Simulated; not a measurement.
# O4Li2Ti2, r2SCAN +U: a self-consistent calculation at fixed positions

Program: an electronic-structure code (development build), plane waves with its own PAW datasets. The cell is a known structure type with other elements put in, at an estimated volume. It was generated, and needn't be a real material.

## Input

Lengths are in Å, energies in eV and positions fractional. Keys for the starting density, mixing and convergence are left out.

```yaml
crystal:
  lattice:
    - [0.0, 2.69642146, 0.0]
    - [2.65399521, -1.34821023, 0.0]
    - [-1.07432556, 2.69642046, -10.02246473]
  atoms:
    - { symbol: O, position: [0.278, 0.761, 0.1025] }
    - { symbol: O, position: [0.278, 0.761, 0.6025] }
    - { symbol: O, position: [0.722, 0.239, 0.3975] }
    - { symbol: O, position: [0.722, 0.239, 0.8975] }
    - { symbol: Li, position: [0.5, 0.5, 0.25] }
    - { symbol: Li, position: [0.5, 0.5, 0.75] }
    - { symbol: Ti, position: [0.0, 0.0, 0.0], spin: 1.0 }
    - { symbol: Ti, position: [0.0, 0.0, 0.5], spin: -1.0 }
kpoints:
  mp_grid: { grid: [7, 7, 2], shift: [0.5, 0.5, 0.5] }
magnetization:
  spin_polarized: true
scf:
  occupations: { method: fermi_dirac }
hamiltonian:
  pseudopotentials: { kind: paw }
  xc: r2scan
  hubbard:
    projectors: all-electron-ortho-atomic
    sites: [{ species: Ti, l: d, u_eff: 4.09 }]
basis:
  ecutwfc: 500
```

## Result

- Free energy: -7697.0375 eV per cell, -962.1297 eV per atom (its zero depends on the PAW datasets)
- Energy extrapolated to zero smearing: -7697.0374 eV per cell
- Valence electrons: 54
- k-points at the start of the run: 49
- Spin: collinear
- Total spin moment of the cell: about 0.0 μB

Electrons near each atom are the smooth valence density's integral over a sphere (radii in Å: O 0.95, Li 1.40, Ti 1.40). The spheres may overlap, only waves up to 11 Å⁻¹ are summed, and the values aren't ionic charges. The spin moments are the program's own, from other spheres that don't overlap.

| Atom | Electrons | Spin moment, μB |
|---|---|---|
| O 1 | 5.94 | 0.02 |
| O 2 | 5.94 | -0.02 |
| O 3 | 5.94 | -0.02 |
| O 4 | 5.94 | 0.02 |
| Li 5 | 3.04 | 0.00 |
| Li 6 | 3.04 | 0.00 |
| Ti 7 | 12.66 | 0.64 |
| Ti 8 | 12.66 | -0.64 |

Long-wave Fourier components of the smooth valence density, as the integral over the cell of the density times exp(-iG·r), in electrons:

| h k l | d, Å | Re | Im |
|---|---|---|---|
| 0 0 2 | 5.011 | 20.8 | 0.00 |
| 0 1 0 | 2.639 | 10.8 | 0.00 |
| 0 0 4 | 2.506 | 2.47 | 0.00 |
| 0 1 -2 | 2.445 | 0.94 | 0.00 |
| 1 0 0 | 2.361 | 5.68 | 0.00 |
| 1 -1 2 | 2.361 | 5.68 | 0.00 |
| 1 -1 0 | 2.310 | -0.08 | 0.00 |
| 1 0 2 | 2.310 | -0.08 | 0.00 |
| 0 1 2 | 2.239 | 28.3 | 0.00 |
| 1 0 -2 | 1.996 | 23.8 | 0.00 |
| 1 -1 4 | 1.996 | 23.8 | 0.00 |
| 0 1 -4 | 1.922 | -0.30 | 0.00 |
| 1 0 4 | 1.907 | 1.76 | 0.00 |
| 1 -1 -2 | 1.907 | 1.76 | 0.00 |

This state isn't known to be the ground state.
